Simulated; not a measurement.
# Ga2Se4Tl2, a composed functional: a self-consistent calculation at fixed positions

Program: an electronic-structure code (development build), plane waves with its own PAW datasets. The cell is a known structure type with other elements put in, then strained and with its atoms displaced. It was generated, and needn't be a real material.

## Input

Lengths are in Å, energies in eV and positions fractional. Keys for the starting density, mixing and convergence are left out.

```yaml
crystal:
  lattice:
    - [0.103085, -0.03927, 6.658253]
    - [4.226222, -4.101898, 3.416519]
    - [3.994262, 3.973023, -3.28995]
  atoms:
    - { symbol: Ga, position: [0.762552, 0.494124, 0.507892] }
    - { symbol: Ga, position: [0.25624, 0.498831, 0.501479] }
    - { symbol: Se, position: [0.680623, 0.49561, 0.845233] }
    - { symbol: Se, position: [0.172378, 0.155193, 0.502586] }
    - { symbol: Se, position: [0.319119, 0.507314, 0.157711] }
    - { symbol: Se, position: [0.828951, 0.835845, 0.499958] }
    - { symbol: Tl, position: [0.238654, 0.009553, 0.992631] }
    - { symbol: Tl, position: [0.75856, 0.995787, 0.998159] }
kpoints:
  mp_grid: { grid: [4, 3, 3], shift: [0.0, 0.0, 0.0] }
magnetization:
  spin_polarized: false
scf:
  occupations: { method: cold, width: 0.0806 }
  lower_state_search: "off"
hamiltonian:
  pseudopotentials: { kind: paw }
  xc:
    exchange: { pbe: { weight: 1.0, kappa: 1.085, mu: 0.2064 } }
    correlation: { pbe: { weight: 1.0, beta: 0.0475 } }
basis:
  ecutwfc: 420
```

## Result

- Free energy: -52346.0782 eV per cell, -6543.2598 eV per atom (its zero depends on the PAW datasets)
- Energy extrapolated to zero smearing: -52346.0782 eV per cell
- Valence electrons: 116
- k-points at the start of the run: 19
- Spin: not polarised

Electrons near each atom are the smooth valence density's integral over a sphere (radii in Å: Ga 1.40, Se 1.40, Tl 1.40). The spheres may overlap, only waves up to 11 Å⁻¹ are summed, and the values aren't ionic charges.

| Atom | Electrons |
|---|---|
| Ga 1 | 11.86 |
| Ga 2 | 11.84 |
| Se 3 | 14.96 |
| Se 4 | 14.94 |
| Se 5 | 14.94 |
| Se 6 | 14.94 |
| Tl 7 | 11.14 |
| Tl 8 | 11.13 |

Long-wave Fourier components of the smooth valence density, as its integral over the cell times exp(-iG·r), in electrons:

| h k l | d, Å | Re | Im |
|---|---|---|---|
| 0 1 0 | 5.835 | -14.8 | -0.17 |
| 0 0 1 | 5.655 | -14.3 | 1.35 |
| 1 1 0 | 5.250 | -0.68 | -0.43 |
| 1 1 -1 | 5.153 | -0.47 | 0.42 |
| 1 0 0 | 5.097 | 3.11 | -0.08 |
| 1 0 -1 | 5.096 | 2.03 | 0.07 |
| 0 1 1 | 4.107 | 11.7 | 0.04 |
| 0 1 -1 | 4.016 | 9.50 | -0.26 |
| 2 1 -1 | 3.328 | 12.4 | 2.38 |
| 1 2 0 | 3.283 | -34.7 | -0.99 |
| 1 2 -1 | 3.235 | 33.1 | 1.33 |
| 1 1 1 | 3.204 | 34.8 | -0.23 |
| 1 -1 -1 | 3.193 | -33.5 | 0.29 |
| 1 -1 0 | 3.171 | 32.2 | -0.55 |

This state isn't known to be the ground state.
